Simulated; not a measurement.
# Tl16Na16, r2SCAN: a self-consistent calculation at fixed positions

Program: an electronic-structure code (development build), plane waves with its own PAW datasets. The cell is strained, with displaced atoms. It was generated, and needn't be a real material.

## Input

Lengths are in Å, energies in eV and positions fractional. Keys for the starting density, mixing and convergence are left out.

```yaml
crystal:
  lattice:
    - [0.010633, 7.422796, 7.419095]
    - [7.384788, 0.008928, 7.4208]
    - [7.394432, 0.021982, -7.430444]
  atoms:
    - { symbol: Tl, position: [0.467637, 0.269958, 0.220043] }
    - { symbol: Tl, position: [0.497723, 0.79085, 0.252699] }
    - { symbol: Tl, position: [0.049333, 0.202765, 0.286811] }
    - { symbol: Tl, position: [0.500025, 0.274029, 0.751791] }
    - { symbol: Tl, position: [0.004427, 0.728247, 0.264676] }
    - { symbol: Tl, position: [0.509483, 0.724743, 0.74036] }
    - { symbol: Tl, position: [0.001892, 0.255382, 0.75867] }
    - { symbol: Tl, position: [0.953695, 0.776893, 0.742715] }
    - { symbol: Tl, position: [0.78772, 0.348289, 0.38835] }
    - { symbol: Tl, position: [0.746283, 0.895877, 0.348165] }
    - { symbol: Tl, position: [0.283723, 0.387997, 0.387241] }
    - { symbol: Tl, position: [0.721669, 0.383165, 0.862102] }
    - { symbol: Tl, position: [0.266342, 0.904685, 0.363792] }
    - { symbol: Tl, position: [0.767741, 0.823985, 0.910313] }
    - { symbol: Tl, position: [0.263446, 0.363265, 0.881109] }
    - { symbol: Tl, position: [0.245768, 0.88868, 0.888648] }
    - { symbol: Na, position: [0.001614, 0.981537, 0.024132] }
    - { symbol: Na, position: [0.001633, 0.471238, 0.978984] }
    - { symbol: Na, position: [0.498816, 0.004447, 0.981958] }
    - { symbol: Na, position: [0.948835, 0.024278, 0.480975] }
    - { symbol: Na, position: [0.503656, 0.5273, 0.975639] }
    - { symbol: Na, position: [0.019473, 0.483262, 0.479458] }
    - { symbol: Na, position: [0.509223, 0.015824, 0.525411] }
    - { symbol: Na, position: [0.508977, 0.476439, 0.52648] }
    - { symbol: Na, position: [0.21205, 0.165764, 0.126518] }
    - { symbol: Na, position: [0.271167, 0.5995, 0.136442] }
    - { symbol: Na, position: [0.782281, 0.130475, 0.124079] }
    - { symbol: Na, position: [0.251862, 0.102095, 0.629541] }
    - { symbol: Na, position: [0.756724, 0.591175, 0.123389] }
    - { symbol: Na, position: [0.24782, 0.654431, 0.636058] }
    - { symbol: Na, position: [0.766681, 0.109904, 0.632399] }
    - { symbol: Na, position: [0.757417, 0.624365, 0.611356] }
kpoints:
  mp_grid: { grid: [3, 2, 2], shift: [0.0, 0.0, 0.0] }
magnetization:
  spin_polarized: false
scf:
  occupations: { method: fermi_dirac }
  lower_state_search: "off"
hamiltonian:
  pseudopotentials: { kind: paw }
  xc: r2scan
basis:
  ecutwfc: 500
```

## Result

- Free energy: -207156.4816 eV per cell, -6473.6401 eV per atom (its zero depends on the PAW datasets)
- Energy extrapolated to zero smearing: -207156.3286 eV per cell
- Valence electrons: 352
- k-points at the start of the run: 8
- Spin: not polarised

Electrons near each atom are the smooth valence density's integral over a sphere (radii in Å: Tl 1.40, Na 1.40). The spheres may overlap, only waves up to 11 Å⁻¹ are summed, and the values aren't ionic charges.

| Atom | Electrons |
|---|---|
| Tl 1 | 11.36 |
| Tl 2 | 11.33 |
| Tl 3 | 11.48 |
| Tl 4 | 11.36 |
| Tl 5 | 11.36 |
| Tl 6 | 11.37 |
| Tl 7 | 11.33 |
| Tl 8 | 11.32 |
| Tl 9 | 11.32 |
| Tl 10 | 11.35 |
| Tl 11 | 11.39 |
| Tl 12 | 11.42 |
| Tl 13 | 11.45 |
| Tl 14 | 11.34 |
| Tl 15 | 11.34 |
| Tl 16 | 11.31 |
| Na 17 | 8.27 |
| Na 18 | 8.31 |
| Na 19 | 8.29 |
| Na 20 | 8.34 |
| Na 21 | 8.31 |
| Na 22 | 8.26 |
| Na 23 | 8.27 |
| Na 24 | 8.36 |
| Na 25 | 8.34 |
| Na 26 | 8.27 |
| Na 27 | 8.28 |
| Na 28 | 8.29 |
| Na 29 | 8.26 |
| Na 30 | 8.29 |
| Na 31 | 8.30 |
| Na 32 | 8.28 |

Long-wave Fourier components of the smooth valence density, as its integral over the cell times exp(-iG·r), in electrons:

| h k l | d, Å | Re | Im |
|---|---|---|---|
| 0 0 1 | 8.582 | 0.54 | 0.31 |
| 1 1 0 | 8.565 | -1.33 | -3.01 |
| 0 1 0 | 8.551 | 1.26 | -7.28 |
| 1 0 -1 | 8.549 | 5.44 | 6.86 |
| 1 0 0 | 7.429 | 0.35 | -0.08 |
| 1 1 -1 | 7.426 | -5.31 | -7.45 |
| 0 1 1 | 7.390 | -6.01 | -5.86 |
| 0 1 -1 | 5.257 | -2.11 | 13.3 |
| 1 1 1 | 5.250 | 0.03 | 3.73 |
| 2 1 -1 | 5.247 | 1.02 | 8.26 |
| 1 0 -2 | 5.241 | -0.45 | -2.85 |
| 1 2 0 | 5.234 | -0.92 | -12.9 |
| 1 -1 -1 | 5.228 | 0.14 | -8.28 |
| 1 0 1 | 4.485 | -9.67 | -9.51 |

This state isn't known to be the ground state.
